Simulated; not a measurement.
# Br4S4, HSE06: a self-consistent calculation at fixed positions

Program: an electronic-structure code (development build), plane waves with its own PAW datasets. The cell matches entry 7222753 of the Crystallography Open Database, at 0.989 times its volume per atom.

## Input

Lengths are in Å, energies in eV and positions fractional. Keys for the starting density, mixing and convergence are left out.

```yaml
crystal:
  lattice:
    - [-13.440214, 0.0, 0.0]
    - [0.0, -3.381474, 2.612821]
    - [0.0, 3.381474, 2.612821]
  atoms:
    - { symbol: Br, position: [0.83814, 0.94333, 0.05667] }
    - { symbol: Br, position: [0.16186, 0.05667, 0.94333] }
    - { symbol: Br, position: [0.66186, 0.44333, 0.55667] }
    - { symbol: Br, position: [0.33814, 0.55667, 0.44333] }
    - { symbol: S, position: [0.9532, 0.1903, 0.4087] }
    - { symbol: S, position: [0.0468, 0.4087, 0.1903] }
    - { symbol: S, position: [0.5468, 0.6903, 0.9087] }
    - { symbol: S, position: [0.4532, 0.9087, 0.6903] }
kpoints:
  mp_grid: { grid: [1, 3, 3], shift: [0, 0, 0] }
magnetization:
  spin_polarized: false
scf:
  occupations: { method: fermi_dirac }
hamiltonian:
  pseudopotentials: { kind: paw }
  xc: hse06
basis:
  ecutwfc: 420
```

## Result

The hybrid ran on the mesh above. Its free energy and density were then corrected to a 2×4×4 mesh, by adding the change that a PBE run showed between the two meshes.

- Free energy: -14750.0522 eV per cell, -1843.7565 eV per atom (its zero depends on the PAW datasets)
- Valence electrons: 52
- k-points at the start of the run: 4
- Spin: not polarised

Electrons near each atom are the smooth valence density's integral over a sphere (radii in Å: Br 1.40, S 1.32). The spheres may overlap, only waves up to 11 Å⁻¹ are summed, and the values aren't ionic charges.

| Atom | Electrons |
|---|---|
| Br 1 | 6.08 |
| Br 2 | 6.08 |
| Br 3 | 6.08 |
| Br 4 | 6.08 |
| S 5 | 5.51 |
| S 6 | 5.51 |
| S 7 | 5.51 |
| S 8 | 5.51 |

Long-wave Fourier components of the smooth valence density, as its integral over the cell times exp(-iG·r), in electrons:

| h k l | d, Å | Re | Im |
|---|---|---|---|
| 2 0 0 | 6.720 | 6.21 | 0.00 |
| 1 0 1 | 3.952 | 4.83 | -10.0 |
| 1 0 -1 | 3.952 | 4.83 | 10.0 |
| 1 1 0 | 3.952 | 4.83 | -10.0 |
| 1 -1 0 | 3.952 | 4.83 | 10.0 |
| 2 0 1 | 3.522 | 3.11 | -4.00 |
| 2 0 -1 | 3.522 | -3.11 | -4.00 |
| 2 1 0 | 3.522 | -3.11 | 4.00 |
| 2 -1 0 | 3.522 | 3.11 | 4.00 |
| 0 1 -1 | 3.381 | 12.6 | 0.00 |
| 4 0 0 | 3.360 | -3.57 | 0.00 |
| 1 1 -1 | 3.279 | -10.4 | 0.00 |
| 1 -1 1 | 3.279 | 10.4 | 0.00 |
| 3 0 1 | 3.039 | -12.3 | -4.77 |

This state isn't known to be the ground state.
